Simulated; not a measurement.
# Ba2Zn2P2F2, a composed functional: a self-consistent calculation at fixed positions

Program: an electronic-structure code (development build), plane waves with its own PAW datasets. The cell is strained, with displaced atoms. It was generated, and needn't be a real material.

## Input

Lengths are in Å, energies in eV and positions fractional. Keys for the starting density, mixing and convergence are left out.

```yaml
crystal:
  lattice:
    - [4.24928, 0.04909, -0.0693]
    - [0.04909, 4.299692, 0.005379]
    - [-0.157687, 0.01224, 9.655966]
  atoms:
    - { symbol: Ba, position: [0.25909, 0.269094, 0.331754] }
    - { symbol: Ba, position: [0.785047, 0.736172, 0.674805] }
    - { symbol: Zn, position: [0.298941, 0.761385, 0.006575] }
    - { symbol: Zn, position: [0.776735, 0.209232, 0.002402] }
    - { symbol: P, position: [0.734658, 0.780599, 0.152985] }
    - { symbol: P, position: [0.256739, 0.311176, 0.850465] }
    - { symbol: F, position: [0.249793, 0.76958, 0.522317] }
    - { symbol: F, position: [0.757619, 0.221557, 0.499225] }
kpoints:
  mp_grid: { grid: [4, 4, 2], shift: [0.5, 0.0, 0.5] }
magnetization:
  spin_polarized: false
scf:
  occupations: { method: fermi_dirac }
  lower_state_search: "off"
hamiltonian:
  pseudopotentials: { kind: paw }
  xc: { exchange: rpw86, correlation: pbe }
basis:
  ecutwfc: 420
```

## Result

- Free energy: -21885.0356 eV per cell, -2735.6294 eV per atom (its zero depends on the PAW datasets)
- Energy extrapolated to zero smearing: -21885.0348 eV per cell
- Valence electrons: 68
- k-points at the start of the run: 16
- Spin: not polarised

Electrons near each atom are the smooth valence density's integral over a sphere (radii in Å: Ba 1.40, Zn 1.40, P 1.39, F 0.96). The spheres may overlap, only waves up to 11 Å⁻¹ are summed, and the values aren't ionic charges.

| Atom | Electrons |
|---|---|
| Ba 1 | 7.32 |
| Ba 2 | 7.35 |
| Zn 3 | 11.30 |
| Zn 4 | 11.23 |
| P 5 | 4.52 |
| P 6 | 4.46 |
| F 7 | 6.69 |
| F 8 | 6.69 |

Long-wave Fourier components of the smooth valence density, as its integral over the cell times exp(-iG·r), in electrons:

| h k l | d, Å | Re | Im |
|---|---|---|---|
| 0 0 1 | 9.652 | 6.29 | 0.42 |
| 0 0 2 | 4.826 | 23.9 | -2.58 |
| 0 1 0 | 4.299 | 3.38 | 0.56 |
| 1 0 0 | 4.247 | -0.55 | 0.21 |
| 1 0 -1 | 3.935 | 1.24 | -1.05 |
| 0 1 1 | 3.932 | -3.62 | -0.71 |
| 0 1 -1 | 3.922 | 6.40 | 1.71 |
| 1 0 1 | 3.841 | -5.49 | 1.88 |
| 1 0 -2 | 3.241 | -9.60 | 0.79 |
| 0 0 3 | 3.217 | 10.0 | 0.45 |
| 0 1 2 | 3.215 | 17.4 | -1.92 |
| 0 1 -2 | 3.205 | -7.21 | 1.23 |
| 1 0 2 | 3.138 | 6.66 | -0.32 |
| 1 1 0 | 3.057 | 16.8 | -0.25 |

This state isn't known to be the ground state.
